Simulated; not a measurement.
# Cu2Sc2O4, r2SCAN +U: a self-consistent calculation at fixed positions

Program: an electronic-structure code (development build), plane waves with its own PAW datasets. The cell matches entry 4000163 of the Crystallography Open Database, at 1.048 times its volume per atom.

## Input

Lengths are in Å, energies in eV and positions fractional. Keys for the starting density, mixing and convergence are left out.

```yaml
crystal:
  lattice:
    - [3.26966368, 0.0, 0.0]
    - [-1.63483184, 2.83161265, 0.0]
    - [0.0, 0.0, 11.58384686]
  atoms:
    - { symbol: Cu, position: [0.3333, 0.6667, 0.25] }
    - { symbol: Cu, position: [0.6666, 0.3333, 0.75] }
    - { symbol: Sc, position: [0.0, 0.0, 0.0] }
    - { symbol: Sc, position: [0.0, 0.0, 0.5] }
    - { symbol: O, position: [0.3333, 0.6667, 0.08955] }
    - { symbol: O, position: [0.6666, 0.3333, 0.58955] }
    - { symbol: O, position: [0.3333, 0.6667, 0.41045] }
    - { symbol: O, position: [0.6667, 0.3334, 0.91045] }
kpoints:
  mp_grid: { grid: [6, 6, 2], shift: [0.0, 0.0, 0.0] }
magnetization:
  spin_polarized: false
scf:
  occupations: { method: fermi_dirac, width: 0.1254 }
hamiltonian:
  pseudopotentials: { kind: paw }
  xc: r2scan
  hubbard:
    projectors: all-electron-ortho-atomic
    sites: [{ species: Cu, l: d, u_eff: 1.95 }]
basis:
  ecutwfc: 500
```

## Result

- Free energy: -19827.6781 eV per cell, -2478.4598 eV per atom (its zero depends on the PAW datasets)
- Energy extrapolated to zero smearing: -19827.6781 eV per cell
- Valence electrons: 84
- k-points at the start of the run: 40
- Spin: not polarised

Electrons near each atom are the smooth valence density's integral over a sphere (radii in Å: Cu 1.40, Sc 1.40, O 0.95). The spheres may overlap, only waves up to 11 Å⁻¹ are summed, and the values aren't ionic charges.

| Atom | Electrons |
|---|---|
| Cu 1 | 18.87 |
| Cu 2 | 18.87 |
| Sc 3 | 9.78 |
| Sc 4 | 9.78 |
| O 5 | 5.77 |
| O 6 | 5.77 |
| O 7 | 5.77 |
| O 8 | 5.77 |

Eigenvalues of the Hubbard occupation matrices (for one spin):

- Cu 1 3d: 0.87 0.99 0.99 1.00 1.00
- Cu 2 3d: 0.87 0.99 0.99 1.00 1.00

Long-wave Fourier components of the smooth valence density, as its integral over the cell times exp(-iG·r), in electrons:

| h k l | d, Å | Re | Im |
|---|---|---|---|
| 0 0 2 | 5.792 | -7.16 | 0.00 |
| 0 0 4 | 2.896 | 29.9 | 0.00 |
| 0 1 0 | 2.832 | -11.0 | 0.00 |
| 1 0 0 | 2.832 | -11.0 | -0.01 |
| 1 -1 0 | 2.832 | -11.0 | -0.01 |
| 0 1 1 | 2.751 | 32.1 | 0.00 |
| 0 1 -1 | 2.751 | -32.1 | 0.00 |
| 1 0 1 | 2.751 | -32.1 | -0.01 |
| 1 0 -1 | 2.751 | 32.1 | 0.01 |
| 1 -1 1 | 2.751 | 32.1 | 0.01 |
| 1 -1 -1 | 2.751 | -32.1 | -0.01 |
| 0 1 2 | 2.544 | 20.7 | 0.00 |
| 0 1 -2 | 2.544 | 20.7 | 0.00 |
| 1 0 2 | 2.544 | 20.7 | 0.01 |

This state isn't known to be the ground state.
